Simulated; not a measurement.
# F6TiAg, PBEsol with spin-orbit coupling: a self-consistent calculation at fixed positions

Program: an electronic-structure code (development build), plane waves with its own PAW datasets. The cell is strained, with displaced atoms. It was generated, and needn't be a real material. It carries a charge of +1 e.

## Input

Lengths are in Å, energies in eV and positions fractional. Keys for the starting density, mixing and convergence are left out.

```yaml
crystal:
  lattice:
    - [5.118344, 0.033068, -0.021377]
    - [-2.411304, 4.475838, 0.002427]
    - [-0.163929, -2.976186, 4.783108]
  atoms:
    - { symbol: F, position: [0.571332, 0.430283, 0.724453] }
    - { symbol: F, position: [0.418557, 0.573905, 0.274136] }
    - { symbol: Ti, position: [0.501074, 0.002536, 0.502153] }
    - { symbol: F, position: [0.257274, 0.877518, 0.740918] }
    - { symbol: F, position: [0.730975, 0.106273, 0.278902] }
    - { symbol: F, position: [0.854604, 0.127596, 0.727621] }
    - { symbol: F, position: [0.132692, 0.888549, 0.274719] }
    - { symbol: Ag, position: [0.985879, 0.984375, 0.98643] }
kpoints:
  mp_grid: { grid: [4, 5, 4], shift: [0.0, 0.0, 0.5] }
magnetization:
  noncollinear: true
  spin_orbit: true
scf:
  occupations: { method: fermi_dirac }
hamiltonian:
  pseudopotentials: { kind: paw_fr }
  xc: pbesol
total_charge: 1
basis:
  ecutwfc: 420
```

## Result

- Free energy: -14806.8746 eV per cell, -1850.8593 eV per atom (its zero depends on the PAW datasets)
- Energy extrapolated to zero smearing: -14806.7778 eV per cell
- Valence electrons: 72
- k-points at the start of the run: 40
- Spin: spinor wavefunctions, with every site's spin moment under 0.01 μB

Electrons near each atom are the smooth valence density's integral over a sphere (radii in Å: F 0.96, Ti 1.40, Ag 1.40). The spheres may overlap, only waves up to 11 Å⁻¹ are summed, and the values aren't ionic charges.

| Atom | Electrons |
|---|---|
| F 1 | 6.67 |
| F 2 | 6.67 |
| Ti 3 | 12.70 |
| F 4 | 6.61 |
| F 5 | 6.65 |
| F 6 | 6.66 |
| F 7 | 6.63 |
| Ag 8 | 17.68 |

Long-wave Fourier components of the smooth valence density, as the integral over the cell of the density times exp(-iG·r), in electrons:

| h k l | d, Å | Re | Im |
|---|---|---|---|
| 0 0 1 | 4.777 | 0.94 | 1.52 |
| 1 0 0 | 4.294 | 2.03 | 1.31 |
| 0 1 -1 | 4.283 | -0.19 | 1.50 |
| 1 -1 0 | 4.200 | 4.01 | 0.17 |
| 1 0 -1 | 3.849 | 25.8 | -0.51 |
| 0 1 0 | 3.810 | 29.2 | 1.41 |
| 1 -1 1 | 3.704 | 27.9 | -0.25 |
| 0 1 -2 | 2.798 | 14.5 | -2.45 |
| 1 -1 -1 | 2.793 | 13.1 | -0.66 |
| 1 0 1 | 2.788 | 16.4 | 1.22 |
| 1 1 -1 | 2.629 | 6.92 | -0.27 |
| 2 -1 0 | 2.557 | 1.65 | -0.41 |
| 1 -2 1 | 2.541 | 3.94 | -1.73 |
| 1 0 -2 | 2.437 | 6.24 | -0.77 |

A later search on this cell and these settings reached a lower state, so the state above isn't the ground state.
